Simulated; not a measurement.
# Cd2Ho4Ru4, LDA: a self-consistent calculation at fixed positions

Program: an electronic-structure code (development build), plane waves with its own PAW datasets. The cell is a known structure type with other elements put in, then strained and with its atoms displaced. It was generated, and needn't be a real material.

## Input

Lengths are in Å, energies in eV and positions fractional. Keys for the starting density, mixing and convergence are left out.

```yaml
crystal:
  lattice:
    - [7.569888, -0.040496, 0.068609]
    - [-0.040496, 7.390545, 0.003108]
    - [0.034569, 0.001566, 3.793702]
  atoms:
    - { symbol: Cd, position: [0.959701, 0.005388, 0.998713] }
    - { symbol: Cd, position: [0.533247, 0.518069, 0.023698] }
    - { symbol: Ho, position: [0.201986, 0.670414, 0.485749] }
    - { symbol: Ho, position: [0.324671, 0.177337, 0.475552] }
    - { symbol: Ho, position: [0.844088, 0.349832, 0.542661] }
    - { symbol: Ho, position: [0.695422, 0.845468, 0.445685] }
    - { symbol: Ru, position: [0.391944, 0.883896, 0.00897] }
    - { symbol: Ru, position: [0.09638, 0.352146, 0.073903] }
    - { symbol: Ru, position: [0.606046, 0.105151, 0.009707] }
    - { symbol: Ru, position: [0.889791, 0.622942, 0.965122] }
kpoints:
  mp_grid: { grid: [3, 3, 5], shift: [0.5, 0.5, 0.0] }
magnetization:
  spin_polarized: false
scf:
  occupations: { method: fermi_dirac }
  lower_state_search: "off"
hamiltonian:
  pseudopotentials: { kind: paw }
  xc: lda
basis:
  ecutwfc: 420
```

## Result

- Free energy: -83659.3818 eV per cell, -8365.9382 eV per atom (its zero depends on the PAW datasets)
- Energy extrapolated to zero smearing: -83658.1030 eV per cell
- Valence electrons: 188
- k-points at the start of the run: 23
- Spin: not polarised

Electrons near each atom are the smooth valence density's integral over a sphere (radii in Å: Cd 1.40, Ho 1.40, Ru 1.40). The spheres may overlap, only waves up to 11 Å⁻¹ are summed, and the values aren't ionic charges.

| Atom | Electrons |
|---|---|
| Cd 1 | 18.90 |
| Cd 2 | 18.82 |
| Ho 3 | 19.03 |
| Ho 4 | 19.10 |
| Ho 5 | 19.22 |
| Ho 6 | 19.18 |
| Ru 7 | 15.28 |
| Ru 8 | 15.22 |
| Ru 9 | 15.32 |
| Ru 10 | 15.18 |

Long-wave Fourier components of the smooth valence density, as its integral over the cell times exp(-iG·r), in electrons:

| h k l | d, Å | Re | Im |
|---|---|---|---|
| 1 0 0 | 7.569 | 1.52 | 7.99 |
| 0 1 0 | 7.390 | 2.16 | 0.66 |
| 1 -1 0 | 5.316 | -9.11 | 7.16 |
| 1 1 0 | 5.259 | -14.9 | -4.37 |
| 0 0 1 | 3.793 | 14.7 | -11.1 |
| 2 0 0 | 3.784 | -1.10 | 10.1 |
| 0 2 0 | 3.695 | 3.02 | -0.76 |
| 1 0 1 | 3.416 | -7.51 | 15.4 |
| 2 -1 0 | 3.383 | -10.4 | 15.2 |
| 0 1 1 | 3.376 | 5.60 | -1.36 |
| 0 1 -1 | 3.373 | 3.40 | 4.50 |
| 1 0 -1 | 3.367 | 3.82 | 4.30 |
| 2 1 0 | 3.354 | 7.05 | -1.41 |
| 1 -2 0 | 3.335 | 15.7 | 8.97 |

This state isn't known to be the ground state.
